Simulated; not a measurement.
# Ag4Mg4Sb4, PBE: a self-consistent calculation at fixed positions

Program: an electronic-structure code (development build), plane waves with its own PAW datasets. The cell is strained, with displaced atoms. It was generated, and needn't be a real material.

## Input

Lengths are in Å, energies in eV and positions fractional. Keys for the starting density, mixing and convergence are left out.

```yaml
crystal:
  lattice:
    - [-3.329526, 3.129623, 6.902567]
    - [2.966132, -3.377016, 6.844567]
    - [3.233849, 3.33934, -0.152697]
  atoms:
    - { symbol: Ag, position: [0.117647, 0.114703, 0.487752] }
    - { symbol: Ag, position: [0.132154, 0.623834, 0.002258] }
    - { symbol: Ag, position: [0.612153, 0.144544, 0.972697] }
    - { symbol: Ag, position: [0.620271, 0.624463, 0.45515] }
    - { symbol: Mg, position: [0.264899, 0.235363, 0.017003] }
    - { symbol: Mg, position: [0.260374, 0.748175, 0.507256] }
    - { symbol: Mg, position: [0.749048, 0.252839, 0.557695] }
    - { symbol: Mg, position: [0.757944, 0.752047, 0.005694] }
    - { symbol: Sb, position: [0.996176, 0.043909, 0.975536] }
    - { symbol: Sb, position: [0.999748, 0.515576, 0.504073] }
    - { symbol: Sb, position: [0.517922, 0.988929, 0.495848] }
    - { symbol: Sb, position: [0.500281, 0.514448, 0.002058] }
kpoints:
  mp_grid: { grid: [3, 3, 4], shift: [0.5, 0.5, 0.5] }
magnetization:
  spin_polarized: false
scf:
  occupations: { method: fermi_dirac }
  lower_state_search: "off"
hamiltonian:
  pseudopotentials: { kind: paw }
  xc: pbe
basis:
  ecutwfc: 420
```

## Result

- Free energy: -63997.3791 eV per cell, -5333.1149 eV per atom (its zero depends on the PAW datasets)
- Energy extrapolated to zero smearing: -63997.3355 eV per cell
- Valence electrons: 176
- k-points at the start of the run: 18
- Spin: not polarised

Electrons near each atom are the smooth valence density's integral over a sphere (radii in Å: Ag 1.40, Mg 1.40, Sb 1.40). The spheres may overlap, only waves up to 11 Å⁻¹ are summed, and the values aren't ionic charges.

| Atom | Electrons |
|---|---|
| Ag 1 | 18.19 |
| Ag 2 | 18.13 |
| Ag 3 | 18.19 |
| Ag 4 | 18.24 |
| Mg 5 | 8.79 |
| Mg 6 | 8.82 |
| Mg 7 | 8.87 |
| Mg 8 | 8.79 |
| Sb 9 | 13.16 |
| Sb 10 | 13.09 |
| Sb 11 | 13.13 |
| Sb 12 | 13.19 |

Long-wave Fourier components of the smooth valence density, as the integral over the cell of the density times exp(-iG·r), in electrons:

| h k l | d, Å | Re | Im |
|---|---|---|---|
| 1 0 0 | 7.603 | -2.28 | 0.55 |
| 0 1 0 | 7.506 | -0.71 | -0.89 |
| 1 1 0 | 6.862 | 3.50 | -2.60 |
| 0 0 1 | 4.639 | 0.80 | 0.65 |
| 1 -1 0 | 4.524 | -0.11 | 1.76 |
| 2 1 0 | 4.106 | 1.03 | -4.26 |
| 0 1 -1 | 4.062 | -8.82 | -10.5 |
| 1 2 0 | 4.060 | 0.17 | -8.79 |
| 1 0 -1 | 3.974 | 1.09 | -4.15 |
| 1 1 -1 | 3.964 | 18.1 | 48.6 |
| 1 0 1 | 3.946 | -4.40 | 0.77 |
| 0 1 1 | 3.840 | 4.56 | -0.71 |
| 2 0 0 | 3.802 | 14.5 | -56.5 |
| 0 2 0 | 3.753 | 7.78 | -66.3 |

This state isn't known to be the ground state.
